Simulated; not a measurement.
# Lu2Cr2O8, a composed functional: a self-consistent calculation at fixed positions

Program: an electronic-structure code (development build), plane waves with its own PAW datasets. The cell is strained, with displaced atoms. It was generated, and needn't be a real material.

## Input

Lengths are in Å, energies in eV and positions fractional. Keys for the starting density, mixing and convergence are left out.

```yaml
crystal:
  lattice:
    - [-3.474261, 3.468771, 3.029469]
    - [3.505617, -3.494742, 3.094443]
    - [3.441344, 3.461826, -3.058904]
  atoms:
    - { symbol: Lu, position: [0.001567, 0.996272, 0.013389] }
    - { symbol: Lu, position: [0.751259, 0.25118, 0.497265] }
    - { symbol: Cr, position: [0.492573, 0.492741, 0.97683] }
    - { symbol: Cr, position: [0.262684, 0.746478, 0.495193] }
    - { symbol: O, position: [0.529755, 0.340296, 0.179449] }
    - { symbol: O, position: [0.075729, 0.377556, 0.313526] }
    - { symbol: O, position: [0.141453, 0.327844, 0.809364] }
    - { symbol: O, position: [0.082778, 0.771307, 0.690565] }
    - { symbol: O, position: [0.243928, 0.93037, 0.32735] }
    - { symbol: O, position: [0.674101, 0.484684, 0.818739] }
    - { symbol: O, position: [0.630061, 0.916329, 0.700229] }
    - { symbol: O, position: [0.65614, 0.848224, 0.174298] }
kpoints:
  mp_grid: { grid: [4, 4, 4], shift: [0.0, 0.0, 0.0] }
magnetization:
  spin_polarized: false
scf:
  occupations: { method: fermi_dirac }
  lower_state_search: "off"
hamiltonian:
  pseudopotentials: { kind: paw }
  xc: { exchange: pbe, correlation: lyp }
basis:
  ecutwfc: 420
```

## Result

- Free energy: -40756.1404 eV per cell, -3396.3450 eV per atom (its zero depends on the PAW datasets)
- Energy extrapolated to zero smearing: -40755.9844 eV per cell
- Valence electrons: 126
- k-points at the start of the run: 36
- Spin: not polarised

Electrons near each atom are the smooth valence density's integral over a sphere (radii in Å: Lu 1.40, Cr 1.40, O 0.95). The spheres may overlap, only waves up to 11 Å⁻¹ are summed, and the values aren't ionic charges.

| Atom | Electrons |
|---|---|
| Lu 1 | 23.09 |
| Lu 2 | 22.99 |
| Cr 3 | 17.10 |
| Cr 4 | 16.02 |
| O 5 | 5.76 |
| O 6 | 5.78 |
| O 7 | 5.82 |
| O 8 | 5.71 |
| O 9 | 5.81 |
| O 10 | 5.89 |
| O 11 | 5.76 |
| O 12 | 5.77 |

Long-wave Fourier components of the smooth valence density, as its integral over the cell times exp(-iG·r), in electrons:

| h k l | d, Å | Re | Im |
|---|---|---|---|
| 1 -1 0 | 4.929 | 0.99 | 0.91 |
| 0 0 1 | 4.883 | 0.56 | -0.15 |
| 0 1 0 | 4.617 | 7.73 | -8.18 |
| 0 1 -1 | 4.608 | 8.61 | 11.3 |
| 1 0 -1 | 4.571 | 7.88 | -5.17 |
| 1 0 0 | 4.570 | 7.26 | 8.11 |
| 1 -1 -1 | 3.473 | 62.4 | -2.31 |
| 1 -1 1 | 3.465 | 62.0 | -0.17 |
| 1 1 -1 | 3.062 | 1.73 | 2.91 |
| 1 -2 0 | 2.792 | 2.13 | -1.63 |
| 1 -2 1 | 2.788 | 0.32 | 0.14 |
| 0 1 1 | 2.767 | 0.39 | -0.73 |
| 2 -1 -1 | 2.763 | 0.30 | 3.89 |
| 0 1 -2 | 2.761 | 0.44 | 3.45 |

This state isn't known to be the ground state.
